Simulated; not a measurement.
# Si2Ag2Gd, PBE: a self-consistent calculation at fixed positions

Program: an electronic-structure code (development build), plane waves with its own PAW datasets. The cell is strained, with displaced atoms. It was generated, and needn't be a real material.

## Input

Lengths are in Å, energies in eV and positions fractional. Keys for the starting density, mixing and convergence are left out.

```yaml
crystal:
  lattice:
    - [-0.05617, 4.422477, -0.002427]
    - [4.181828, -0.05617, -0.033072]
    - [2.105489, 2.186284, -5.392814]
  atoms:
    - { symbol: Si, position: [0.361408, 0.375885, 0.245077] }
    - { symbol: Si, position: [0.580209, 0.645707, 0.748059] }
    - { symbol: Ag, position: [0.767517, 0.257, 0.493958] }
    - { symbol: Ag, position: [0.230993, 0.744213, 0.501142] }
    - { symbol: Gd, position: [0.98162, 2.8e-05, 0.03101] }
kpoints:
  mp_grid: { grid: [5, 5, 4], shift: [0.5, 0.0, 0.0] }
magnetization:
  spin_polarized: true
scf:
  occupations: { method: fermi_dirac }
hamiltonian:
  pseudopotentials: { kind: paw }
  xc: pbe
basis:
  ecutwfc: 420
```

## Result

- Free energy: -25786.3722 eV per cell, -5157.2744 eV per atom (its zero depends on the PAW datasets)
- Energy extrapolated to zero smearing: -25786.3317 eV per cell
- Valence electrons: 64
- k-points at the start of the run: 51
- Spin: collinear
- Total spin moment of the cell: about 6.9 μB

Electrons near each atom are the smooth valence density's integral over a sphere (radii in Å: Si 1.40, Ag 1.40, Gd 1.40). The spheres may overlap, only waves up to 11 Å⁻¹ are summed, and the values aren't ionic charges. The spin moments are the program's own, from other spheres that don't overlap.

| Atom | Electrons | Spin moment, μB |
|---|---|---|
| Si 1 | 3.40 | -0.02 |
| Si 2 | 3.35 | -0.02 |
| Ag 3 | 18.31 | -0.01 |
| Ag 4 | 18.30 | -0.01 |
| Gd 5 | 15.61 | 6.92 |

Long-wave Fourier components of the smooth valence density, as its integral over the cell times exp(-iG·r), in electrons:

| h k l | d, Å | Re | Im |
|---|---|---|---|
| 0 0 1 | 5.375 | -18.6 | -3.36 |
| 1 0 1 | 4.091 | 7.52 | -1.63 |
| 1 0 0 | 4.087 | 13.2 | 0.92 |
| 0 1 1 | 3.917 | 9.96 | -2.31 |
| 0 1 0 | 3.875 | 8.83 | 0.17 |
| 1 -1 0 | 3.078 | -12.9 | 1.59 |
| 1 1 1 | 2.999 | -12.7 | -0.93 |
| 1 0 2 | 2.786 | 12.2 | -2.30 |
| 1 0 -1 | 2.782 | 7.00 | 3.17 |
| 0 1 2 | 2.742 | 9.96 | -3.66 |
| 0 1 -1 | 2.699 | 11.8 | 1.70 |
| 0 0 2 | 2.687 | 30.2 | -2.94 |
| 1 -1 -1 | 2.683 | 32.1 | 2.75 |
| 1 -1 1 | 2.659 | 31.8 | -0.27 |

This state isn't known to be the ground state.
